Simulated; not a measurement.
# Cs2, PBE: a self-consistent calculation at fixed positions

Program: an electronic-structure code (development build), plane waves with its own PAW datasets. The system is an isolated atom, molecule or cluster in a periodic box.

## Input

Lengths are in Å, energies in eV and positions fractional. Keys for the starting density, mixing and convergence are left out.

```yaml
crystal:
  lattice:
    - [14.803794, 0.0, 0.0]
    - [0.0, 14.803794, 0.0]
    - [0.0, 0.0, 14.803794]
  atoms:
    - { symbol: Cs, position: [0.5, 0.5, 0.355272277], spin: 1.0 }
    - { symbol: Cs, position: [0.5, 0.5, 0.644727723], spin: 1.0 }
kpoints:
  mp_grid: { grid: [1, 1, 1], shift: [0.0, 0.0, 0.0] }
magnetization:
  spin_polarized: true
scf:
  occupations: { method: gaussian, width: 0.1545 }
hamiltonian:
  pseudopotentials: { kind: paw }
  xc: pbe
basis:
  ecutwfc: 420
```

## Result

- Free energy: -11340.5606 eV per cell, -5670.2803 eV per atom (its zero depends on the PAW datasets)
- Energy extrapolated to zero smearing: -11340.5606 eV per cell
- Valence electrons: 18
- k-points at the start of the run: 1
- Spin: collinear, with every site's spin moment under 0.01 μB

Electrons near each atom are the smooth valence density's integral over a sphere (radii in Å: Cs 1.40). The spheres may overlap, only waves up to 11 Å⁻¹ are summed, and the values aren't ionic charges.

| Atom | Electrons |
|---|---|
| Cs 1 | 6.65 |
| Cs 2 | 6.65 |

Long-wave Fourier components of the smooth valence density, as its integral over the cell times exp(-iG·r), in electrons:

| h k l | d, Å | Re | Im |
|---|---|---|---|
| 0 0 1 | 14.804 | -10.5 | 0.00 |
| 0 1 0 | 14.804 | -16.9 | 0.00 |
| 1 0 0 | 14.804 | -16.9 | 0.00 |
| 0 1 1 | 10.468 | 9.91 | 0.00 |
| 0 1 -1 | 10.468 | 9.91 | 0.00 |
| 1 0 1 | 10.468 | 9.91 | 0.00 |
| 1 0 -1 | 10.468 | 9.91 | 0.00 |
| 1 1 0 | 10.468 | 15.9 | 0.00 |
| 1 -1 0 | 10.468 | 15.9 | 0.00 |
| 1 1 1 | 8.547 | -9.35 | 0.00 |
| 1 1 -1 | 8.547 | -9.35 | 0.00 |
| 1 -1 1 | 8.547 | -9.35 | 0.00 |
| 1 -1 -1 | 8.547 | -9.35 | 0.00 |
| 0 0 2 | 7.402 | -3.15 | 0.00 |

This state isn't known to be the ground state.
